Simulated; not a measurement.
# NaScTe2, PBE with spin-orbit coupling: a self-consistent calculation at fixed positions

Program: an electronic-structure code (development build), plane waves with its own PAW datasets. The cell is strained, with displaced atoms. It was generated, and needn't be a real material.

## Input

Lengths are in Å, energies in eV and positions fractional. Keys for the starting density, mixing and convergence are left out.

```yaml
crystal:
  lattice:
    - [4.095092, -0.068144, -0.03247]
    - [-2.106561, 3.853644, 0.035657]
    - [-2.12499, 1.347166, 7.364721]
  atoms:
    - { symbol: Na, position: [0.008098, 0.01098, 0.996899] }
    - { symbol: Sc, position: [0.501133, 0.511586, 0.511526] }
    - { symbol: Te, position: [0.24647, 0.783139, 0.722814] }
    - { symbol: Te, position: [0.775841, 0.243643, 0.282084] }
kpoints:
  mp_grid: { grid: [5, 5, 3], shift: [0.0, 0.0, 0.0] }
magnetization:
  noncollinear: true
  spin_orbit: true
scf:
  occupations: { method: fermi_dirac }
hamiltonian:
  pseudopotentials: { kind: paw_fr }
  xc: pbe
basis:
  ecutwfc: 420
```

## Result

- Free energy: -17592.2742 eV per cell, -4398.0685 eV per atom (its zero depends on the PAW datasets)
- Energy extrapolated to zero smearing: -17592.2692 eV per cell
- Valence electrons: 52
- k-points at the start of the run: 38
- Spin: spinor wavefunctions, with every site's spin moment under 0.01 μB

Electrons near each atom are the smooth valence density's integral over a sphere (radii in Å: Na 1.40, Sc 1.40, Te 1.40). The spheres may overlap, only waves up to 11 Å⁻¹ are summed, and the values aren't ionic charges.

| Atom | Electrons |
|---|---|
| Na 1 | 8.23 |
| Sc 2 | 9.42 |
| Te 3 | 14.26 |
| Te 4 | 14.21 |

Long-wave Fourier components of the smooth valence density, as its integral over the cell times exp(-iG·r), in electrons:

| h k l | d, Å | Re | Im |
|---|---|---|---|
| 0 0 1 | 7.341 | -6.73 | 0.92 |
| 0 1 0 | 3.755 | 2.57 | -0.18 |
| 0 0 2 | 3.671 | -6.24 | -0.13 |
| 0 1 1 | 3.619 | -7.55 | 0.78 |
| 1 -1 -1 | 3.618 | -0.69 | -1.02 |
| 1 0 0 | 3.510 | 1.95 | -0.46 |
| 1 -1 0 | 3.451 | -6.70 | 0.30 |
| 1 0 -1 | 3.397 | -6.95 | 1.10 |
| 0 1 -1 | 3.123 | 31.7 | -1.88 |
| 1 -1 -2 | 3.073 | 31.9 | 2.04 |
| 1 0 1 | 2.978 | 30.7 | -2.23 |
| 0 1 2 | 2.900 | 5.09 | 0.59 |
| 1 -1 1 | 2.788 | 7.46 | 0.25 |
| 1 0 -2 | 2.781 | 5.44 | -1.58 |

This state isn't known to be the ground state.
